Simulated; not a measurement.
# As2Ru2F9Cs2, PBE: a self-consistent calculation at fixed positions

Program: an electronic-structure code (development build), plane waves with its own PAW datasets. The cell is a known structure type with other elements put in, at an estimated volume. It was generated, and needn't be a real material.

## Input

Lengths are in Å, energies in eV and positions fractional. Keys for the starting density, mixing and convergence are left out.

```yaml
crystal:
  lattice:
    - [7.540311, 0.0, 0.0]
    - [-0.77439, 8.517394, 0.0]
    - [-1.642423, -1.70916, 4.672798]
  atoms:
    - { symbol: As, position: [0.8555, 0.2769, 0.1248] }
    - { symbol: As, position: [0.1445, 0.7231, 0.8752] }
    - { symbol: Ru, position: [0.7241, 0.4694, 0.6738] }
    - { symbol: Ru, position: [0.2759, 0.5306, 0.3262] }
    - { symbol: F, position: [0.79, 0.2812, 0.436] }
    - { symbol: F, position: [0.21, 0.7188, 0.564] }
    - { symbol: F, position: [0.772, 0.1098, 0.878] }
    - { symbol: F, position: [0.228, 0.8902, 0.122] }
    - { symbol: F, position: [0.762, 0.432, 0.041] }
    - { symbol: F, position: [0.238, 0.568, 0.959] }
    - { symbol: F, position: [0.913, 0.6721, 0.792] }
    - { symbol: F, position: [0.087, 0.3279, 0.208] }
    - { symbol: F, position: [0.5, 0.5, 0.5] }
    - { symbol: Cs, position: [0.7033, 0.8477, 0.2835] }
    - { symbol: Cs, position: [0.2967, 0.1523, 0.7165] }
kpoints:
  mp_grid: { grid: [3, 3, 4], shift: [0.5, 0.0, 0.0] }
magnetization:
  spin_polarized: false
scf:
  occupations: { method: gaussian, width: 0.0547 }
  lower_state_search: "off"
hamiltonian:
  pseudopotentials: { kind: paw }
  xc: pbe
basis:
  ecutwfc: 420
```

## Result

- Free energy: -40061.7250 eV per cell, -2670.7817 eV per atom (its zero depends on the PAW datasets)
- Energy extrapolated to zero smearing: -40061.7164 eV per cell
- Valence electrons: 143
- k-points at the start of the run: 19
- Spin: not polarised

Electrons near each atom are the smooth valence density's integral over a sphere (radii in Å: As 1.40, Ru 1.40, F 0.96, Cs 1.40). The spheres may overlap, only waves up to 11 Å⁻¹ are summed, and the values aren't ionic charges.

| Atom | Electrons |
|---|---|
| As 1 | 17.75 |
| As 2 | 17.75 |
| Ru 3 | 16.14 |
| Ru 4 | 16.14 |
| F 5 | 6.82 |
| F 6 | 6.82 |
| F 7 | 6.98 |
| F 8 | 6.98 |
| F 9 | 6.89 |
| F 10 | 6.89 |
| F 11 | 6.94 |
| F 12 | 6.94 |
| F 13 | 7.01 |
| Cs 14 | 6.69 |
| Cs 15 | 6.69 |

Long-wave Fourier components of the smooth valence density, as its integral over the cell times exp(-iG·r), in electrons:

| h k l | d, Å | Re | Im |
|---|---|---|---|
| 0 1 0 | 7.999 | -42.9 | 0.00 |
| 1 0 0 | 7.012 | 18.8 | 0.00 |
| 1 -1 0 | 5.897 | -34.9 | 0.00 |
| 0 1 -1 | 4.820 | 25.6 | 0.00 |
| 1 1 0 | 4.812 | 35.8 | 0.00 |
| 1 0 -1 | 4.751 | 27.2 | 0.00 |
| 0 0 1 | 4.673 | 9.54 | 0.00 |
| 1 1 -1 | 4.529 | 6.34 | 0.00 |
| 0 2 0 | 4.000 | -4.51 | 0.00 |
| 1 -2 0 | 3.823 | -10.3 | 0.00 |
| 1 -1 -1 | 3.751 | -55.8 | 0.00 |
| 0 2 -1 | 3.738 | -39.3 | 0.00 |
| 1 -1 1 | 3.580 | 16.7 | 0.00 |
| 0 1 1 | 3.540 | -6.39 | 0.00 |

This state isn't known to be the ground state.
